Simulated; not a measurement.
# RbAg5, HSE06: a self-consistent calculation at fixed positions

Program: an electronic-structure code (development build), plane waves with its own PAW datasets. The cell is a known structure type with other elements put in, then strained and with its atoms displaced. It was generated, and needn't be a real material.

## Input

Lengths are in Å, energies in eV and positions fractional. Keys for the starting density, mixing and convergence are left out.

```yaml
crystal:
  lattice:
    - [5.844724, 0.003282, 0.054236]
    - [-2.919519, 5.069771, 0.029717]
    - [0.041811, 0.050593, 4.479132]
  atoms:
    - { symbol: Rb, position: [0.994114, 0.011252, 0.104975] }
    - { symbol: Ag, position: [0.297553, 0.695243, 0.046655] }
    - { symbol: Ag, position: [0.666095, 0.390038, 0.970851] }
    - { symbol: Ag, position: [0.444434, 0.936395, 0.489763] }
    - { symbol: Ag, position: [0.484237, 0.523835, 0.421834] }
    - { symbol: Ag, position: [0.007063, 0.538297, 0.497376] }
kpoints:
  mp_grid: { grid: [2, 2, 3], shift: [0, 0, 0] }
magnetization:
  spin_polarized: false
scf:
  occupations: { method: fermi_dirac, width: 0.0244 }
hamiltonian:
  pseudopotentials: { kind: paw }
  xc: hse06
basis:
  ecutwfc: 420
```

## Result

The hybrid ran on the mesh above. Its free energy and density were then corrected to a 4×4×4 mesh, by adding the change that a PBE run showed between the two meshes.

- Free energy: -41236.2446 eV per cell, -6872.7074 eV per atom (its zero depends on the PAW datasets)
- Valence electrons: 104
- k-points at the start of the run: 8
- Spin: not polarised

Electrons near each atom are the smooth valence density's integral over a sphere (radii in Å: Rb 1.40, Ag 1.40). The spheres may overlap, only waves up to 11 Å⁻¹ are summed, and the values aren't ionic charges.

| Atom | Electrons |
|---|---|
| Rb 1 | 7.52 |
| Ag 2 | 18.41 |
| Ag 3 | 18.09 |
| Ag 4 | 18.34 |
| Ag 5 | 18.26 |
| Ag 6 | 18.28 |

Long-wave Fourier components of the smooth valence density, as its integral over the cell times exp(-iG·r), in electrons:

| h k l | d, Å | Re | Im |
|---|---|---|---|
| 0 1 0 | 5.070 | -28.5 | 17.2 |
| 1 0 0 | 5.065 | -21.8 | -9.15 |
| 1 -1 0 | 5.062 | -25.7 | -3.98 |
| 0 0 1 | 4.478 | -9.85 | -14.1 |
| 1 0 1 | 3.401 | -2.44 | 9.82 |
| 0 1 1 | 3.394 | 8.15 | -4.64 |
| 1 -1 1 | 3.362 | 13.2 | -11.3 |
| 1 -1 -1 | 3.346 | -0.29 | -0.72 |
| 0 1 -1 | 3.320 | -4.81 | -9.14 |
| 1 0 -1 | 3.310 | 11.0 | 1.67 |
| 1 1 0 | 2.927 | 19.5 | -9.46 |
| 1 -2 0 | 2.925 | 12.3 | 21.6 |
| 2 -1 0 | 2.922 | 13.6 | 9.86 |
| 0 2 0 | 2.535 | 24.6 | 2.90 |

This state isn't known to be the ground state.
